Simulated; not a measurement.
# C8Ca4, RPBE: a self-consistent calculation at fixed positions

Program: an electronic-structure code (development build), plane waves with its own PAW datasets. The cell is strained, with displaced atoms. It was generated, and needn't be a real material.

## Input

Lengths are in Å, energies in eV and positions fractional. Keys for the starting density, mixing and convergence are left out.

```yaml
crystal:
  lattice:
    - [4.27561619, 6.09150884, -0.02520273]
    - [4.30657247, -6.12849876, -0.00837187]
    - [0.18981334, 0.24566558, -3.93708477]
  atoms:
    - { symbol: C, position: [0.30679473, 0.05213589, 0.81081355] }
    - { symbol: C, position: [0.69078726, 0.94431426, 0.17552644] }
    - { symbol: Ca, position: [0.51430932, 0.23589281, 0.28066843] }
    - { symbol: Ca, position: [0.48728745, 0.7711786, 0.70513661] }
    - { symbol: Ca, position: [0.98205697, 0.77521796, 0.21458945] }
    - { symbol: Ca, position: [0.02515759, 0.24196062, 0.76579117] }
    - { symbol: C, position: [0.18624003, 0.93916842, 0.69774649] }
    - { symbol: C, position: [0.81259377, 0.0532138, 0.335187] }
    - { symbol: C, position: [0.74460189, 0.42936789, 0.70547732] }
    - { symbol: C, position: [0.2382879, 0.57153519, 0.32229417] }
    - { symbol: C, position: [0.74094284, 0.56862214, 0.79977237] }
    - { symbol: C, position: [0.25272013, 0.41260175, 0.19905561] }
kpoints:
  mp_grid: { grid: [3, 3, 5], shift: [0.5, 0.5, 0.0] }
magnetization:
  spin_polarized: false
scf:
  occupations: { method: fermi_dirac, width: 0.0738 }
  lower_state_search: "off"
hamiltonian:
  pseudopotentials: { kind: paw }
  xc: rpbe
basis:
  ecutwfc: 420
```

## Result

- Free energy: -9299.5195 eV per cell, -774.9600 eV per atom (its zero depends on the PAW datasets)
- Energy extrapolated to zero smearing: -9299.5195 eV per cell
- Valence electrons: 72
- k-points at the start of the run: 23
- Spin: not polarised

Electrons near each atom are the smooth valence density's integral over a sphere (radii in Å: C 1.06, Ca 1.40). The spheres may overlap, only waves up to 11 Å⁻¹ are summed, and the values aren't ionic charges.

| Atom | Electrons |
|---|---|
| C 1 | 4.62 |
| C 2 | 4.38 |
| Ca 3 | 8.37 |
| Ca 4 | 8.38 |
| Ca 5 | 8.38 |
| Ca 6 | 8.39 |
| C 7 | 4.63 |
| C 8 | 4.38 |
| C 9 | 4.62 |
| C 10 | 4.07 |
| C 11 | 4.61 |
| C 12 | 4.09 |

Long-wave Fourier components of the smooth valence density, as its integral over the cell times exp(-iG·r), in electrons:

| h k l | d, Å | Re | Im |
|---|---|---|---|
| 0 1 0 | 7.046 | 4.43 | -0.26 |
| 1 0 0 | 6.979 | 0.00 | -0.25 |
| 1 -1 0 | 6.097 | 1.20 | -0.35 |
| 1 1 0 | 4.285 | -0.71 | -0.07 |
| 0 0 1 | 3.936 | -1.33 | 0.76 |
| 1 -2 0 | 3.687 | -0.16 | 0.26 |
| 2 -1 0 | 3.658 | 7.69 | 0.62 |
| 1 0 1 | 3.551 | 4.37 | 0.18 |
| 0 2 0 | 3.523 | -9.86 | 2.54 |
| 2 0 0 | 3.489 | 5.33 | -1.61 |
| 0 1 1 | 3.445 | 0.00 | -0.28 |
| 0 1 -1 | 3.427 | 0.34 | 0.60 |
| 1 -1 1 | 3.408 | -1.68 | -2.54 |
| 1 0 -1 | 3.318 | 1.23 | 0.26 |

This state isn't known to be the ground state.
